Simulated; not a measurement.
# Sn4Ho2Cu2, PBE: a self-consistent calculation at fixed positions

Program: an electronic-structure code (development build), plane waves with its own PAW datasets. The cell is a known structure type with other elements put in, then strained and with its atoms displaced. It was generated, and needn't be a real material.

## Input

Lengths are in Å, energies in eV and positions fractional. Keys for the starting density, mixing and convergence are left out.

```yaml
crystal:
  lattice:
    - [4.798819, 0.021132, 0.020474]
    - [2.354208, -9.729091, -0.168998]
    - [-0.02025, -0.082879, -4.409254]
  atoms:
    - { symbol: Sn, position: [0.119289, 0.934331, 0.72965] }
    - { symbol: Sn, position: [0.897305, 0.120834, 0.219783] }
    - { symbol: Ho, position: [0.419519, 0.249906, 0.817891] }
    - { symbol: Ho, position: [0.575999, 0.788572, 0.203068] }
    - { symbol: Sn, position: [0.727914, 0.518596, 0.705684] }
    - { symbol: Sn, position: [0.242165, 0.487662, 0.274912] }
    - { symbol: Cu, position: [0.217505, 0.657569, 0.758046] }
    - { symbol: Cu, position: [0.852417, 0.348784, 0.226669] }
kpoints:
  mp_grid: { grid: [4, 2, 4], shift: [0.0, 0.5, 0.0] }
magnetization:
  spin_polarized: false
scf:
  occupations: { method: fermi_dirac }
  lower_state_search: "off"
hamiltonian:
  pseudopotentials: { kind: paw }
  xc: pbe
basis:
  ecutwfc: 420
```

## Result

- Free energy: -59983.0504 eV per cell, -7497.8813 eV per atom (its zero depends on the PAW datasets)
- Energy extrapolated to zero smearing: -59982.3227 eV per cell
- Valence electrons: 136
- k-points at the start of the run: 16
- Spin: not polarised

Electrons near each atom are the smooth valence density's integral over a sphere (radii in Å: Sn 1.40, Ho 1.40, Cu 1.40). The spheres may overlap, only waves up to 11 Å⁻¹ are summed, and the values aren't ionic charges.

| Atom | Electrons |
|---|---|
| Sn 1 | 12.25 |
| Sn 2 | 12.44 |
| Ho 3 | 18.91 |
| Ho 4 | 18.85 |
| Sn 5 | 12.31 |
| Sn 6 | 12.32 |
| Cu 7 | 18.48 |
| Cu 8 | 18.78 |

Long-wave Fourier components of the smooth valence density, as its integral over the cell times exp(-iG·r), in electrons:

| h k l | d, Å | Re | Im |
|---|---|---|---|
| 0 1 0 | 9.734 | -20.7 | -3.44 |
| 0 2 0 | 4.867 | -15.0 | 4.72 |
| 1 0 0 | 4.669 | -0.74 | -4.44 |
| 1 1 0 | 4.650 | 17.6 | -6.97 |
| 0 0 1 | 4.407 | 11.1 | -0.77 |
| 0 1 1 | 4.072 | -6.25 | -6.39 |
| 0 1 -1 | 3.960 | 13.8 | -4.44 |
| 1 -1 0 | 3.875 | -11.5 | 8.80 |
| 1 2 0 | 3.842 | 10.7 | -3.64 |
| 0 2 1 | 3.329 | 7.52 | 4.30 |
| 0 3 0 | 3.245 | 0.54 | 4.43 |
| 1 0 -1 | 3.233 | -39.8 | 8.03 |
| 0 2 -1 | 3.208 | -37.4 | -1.78 |
| 1 1 1 | 3.199 | -31.1 | 11.4 |

This state isn't known to be the ground state.
